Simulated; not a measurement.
# CsGdS2, r2SCAN: a self-consistent calculation at fixed positions

Program: an electronic-structure code (development build), plane waves with its own PAW datasets. The cell is a known structure type with other elements put in, then strained and with its atoms displaced. It was generated, and needn't be a real material.

## Input

Lengths are in Å, energies in eV and positions fractional. Keys for the starting density, mixing and convergence are left out.

```yaml
crystal:
  lattice:
    - [4.005716, 0.013825, 0.048046]
    - [-1.990885, 3.647871, -0.065836]
    - [-1.909458, 1.121506, 7.401919]
  atoms:
    - { symbol: Cs, position: [0.916661, 0.971042, 0.968549] }
    - { symbol: Gd, position: [0.51346, 0.586696, 0.453775] }
    - { symbol: S, position: [0.230545, 0.864757, 0.618468] }
    - { symbol: S, position: [0.878518, 0.301292, 0.293129] }
kpoints:
  mp_grid: { grid: [5, 5, 3], shift: [0.0, 0.0, 0.5] }
magnetization:
  spin_polarized: false
scf:
  occupations: { method: fermi_dirac }
  lower_state_search: standard
hamiltonian:
  pseudopotentials: { kind: paw }
  xc: r2scan
basis:
  ecutwfc: 500
```

## Result

- Free energy: -16842.6171 eV per cell, -4210.6543 eV per atom (its zero depends on the PAW datasets)
- Energy extrapolated to zero smearing: -16842.5512 eV per cell
- Valence electrons: 39
- k-points at the start of the run: 38
- Spin: not polarised

Electrons near each atom are the smooth valence density's integral over a sphere (radii in Å: Cs 1.40, Gd 1.40, S 1.32). The spheres may overlap, only waves up to 11 Å⁻¹ are summed, and the values aren't ionic charges.

| Atom | Electrons |
|---|---|
| Cs 1 | 6.72 |
| Gd 2 | 15.98 |
| S 3 | 5.47 |
| S 4 | 5.54 |

Long-wave Fourier components of the smooth valence density, as its integral over the cell times exp(-iG·r), in electrons:

| h k l | d, Å | Re | Im |
|---|---|---|---|
| 0 0 1 | 7.437 | -13.7 | -4.71 |
| 0 0 2 | 3.718 | 11.3 | 6.58 |
| 0 1 0 | 3.620 | -5.02 | 6.28 |
| 1 0 0 | 3.485 | -5.38 | 1.89 |
| 0 1 1 | 3.448 | 8.73 | 0.02 |
| 1 -1 -1 | 3.442 | -8.44 | -1.35 |
| 1 -1 0 | 3.372 | 8.70 | 5.44 |
| 1 0 -1 | 3.350 | 8.91 | 0.75 |
| 0 1 -1 | 3.090 | 13.4 | -11.1 |
| 1 0 1 | 2.992 | 15.3 | 3.92 |
| 1 -1 -2 | 2.923 | 17.4 | -3.14 |
| 1 -1 1 | 2.799 | -1.07 | -3.50 |
| 0 1 2 | 2.795 | -4.06 | 1.18 |
| 1 0 -2 | 2.752 | -3.60 | 4.23 |

This state isn't known to be the ground state.
